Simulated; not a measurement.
# O10Mn2Tl2Rh4, PBE +U: a self-consistent calculation at fixed positions

Program: an electronic-structure code (development build), plane waves with its own PAW datasets. The cell is a known structure type with other elements put in, at an estimated volume. It was generated, and needn't be a real material.

## Input

Lengths are in Å, energies in eV and positions fractional. Keys for the starting density, mixing and convergence are left out.

```yaml
crystal:
  lattice:
    - [3.42075204, 0.0, 0.0]
    - [0.0, 3.42075204, 0.0]
    - [0.0, 0.0, 16.95271382]
  atoms:
    - { symbol: O, position: [0.5, 0.5, 0.0] }
    - { symbol: O, position: [0.5, 0.5, 0.5] }
    - { symbol: Mn, position: [0.0, 0.0, 0.25] }
    - { symbol: Mn, position: [0.0, 0.0, 0.75] }
    - { symbol: O, position: [0.5, 0.0, 0.25] }
    - { symbol: O, position: [0.5, 0.0, 0.75] }
    - { symbol: O, position: [0.0, 0.5, 0.25] }
    - { symbol: O, position: [0.0, 0.5, 0.75] }
    - { symbol: Tl, position: [0.0, 0.0, 0.0] }
    - { symbol: Tl, position: [0.0, 0.0, 0.5] }
    - { symbol: O, position: [0.0, 0.0, 0.15] }
    - { symbol: O, position: [0.0, 0.0, 0.65] }
    - { symbol: O, position: [0.0, 0.0, 0.35] }
    - { symbol: O, position: [0.0, 0.0, 0.85] }
    - { symbol: Rh, position: [0.5, 0.5, 0.154] }
    - { symbol: Rh, position: [0.5, 0.5, 0.654] }
    - { symbol: Rh, position: [0.5, 0.5, 0.346] }
    - { symbol: Rh, position: [0.5, 0.5, 0.846] }
kpoints:
  mp_grid: { grid: [5, 5, 1], shift: [0.0, 0.0, 0.0] }
magnetization:
  spin_polarized: true
scf:
  occupations: { method: methfessel_paxton, width: 0.1881 }
hamiltonian:
  pseudopotentials: { kind: paw }
  xc: pbe
  hubbard:
    projectors: all-electron-ortho-atomic
    sites: [{ species: Mn, l: d, u_eff: 6.97 }]
basis:
  ecutwfc: 420
```

## Result

- Free energy: -61935.1514 eV per cell, -3440.8417 eV per atom (its zero depends on the PAW datasets)
- Energy extrapolated to zero smearing: -61935.1531 eV per cell
- Valence electrons: 184
- k-points at the start of the run: 13 (the crystal's symmetry wasn't imposed)
- Spin: collinear
- Total spin moment of the cell: about 0.0 μB

Electrons near each atom are the smooth valence density's integral over a sphere (radii in Å: O 0.95, Mn 1.40, Tl 1.40, Rh 1.40). The spheres may overlap, only waves up to 11 Å⁻¹ are summed, and the values aren't ionic charges. The spin moments are the program's own, from other spheres that don't overlap.

| Atom | Electrons | Spin moment, μB |
|---|---|---|
| O 1 | 5.47 | 0.00 |
| O 2 | 5.47 | 0.00 |
| Mn 3 | 18.99 | -2.31 |
| Mn 4 | 18.99 | 2.31 |
| O 5 | 5.96 | 0.28 |
| O 6 | 5.96 | -0.28 |
| O 7 | 5.96 | 0.28 |
| O 8 | 5.96 | -0.28 |
| Tl 9 | 11.19 | 0.00 |
| Tl 10 | 11.19 | 0.00 |
| O 11 | 5.73 | 0.19 |
| O 12 | 5.73 | -0.19 |
| O 13 | 5.73 | 0.19 |
| O 14 | 5.73 | -0.19 |
| Rh 15 | 15.85 | 1.70 |
| Rh 16 | 15.85 | -1.70 |
| Rh 17 | 15.85 | 1.70 |
| Rh 18 | 15.85 | -1.70 |

Long-wave Fourier components of the smooth valence density, as its integral over the cell times exp(-iG·r), in electrons:

| h k l | d, Å | Re | Im |
|---|---|---|---|
| 0 0 2 | 8.476 | -45.9 | 0.00 |
| 0 0 4 | 4.238 | 17.2 | 0.00 |
| 0 1 0 | 3.421 | 0.21 | 0.00 |
| 1 0 0 | 3.421 | 0.21 | 0.00 |
| 0 1 2 | 3.172 | -5.43 | 0.00 |
| 0 1 -2 | 3.172 | -5.43 | 0.00 |
| 1 0 2 | 3.172 | -5.43 | 0.00 |
| 1 0 -2 | 3.172 | -5.43 | 0.00 |
| 0 0 6 | 2.825 | 34.4 | 0.00 |
| 0 1 4 | 2.662 | 38.2 | 0.00 |
| 0 1 -4 | 2.662 | 38.2 | 0.00 |
| 1 0 4 | 2.662 | 38.2 | 0.00 |
| 1 0 -4 | 2.662 | 38.2 | 0.00 |
| 1 1 0 | 2.419 | 70.2 | 0.00 |

This state isn't known to be the ground state.
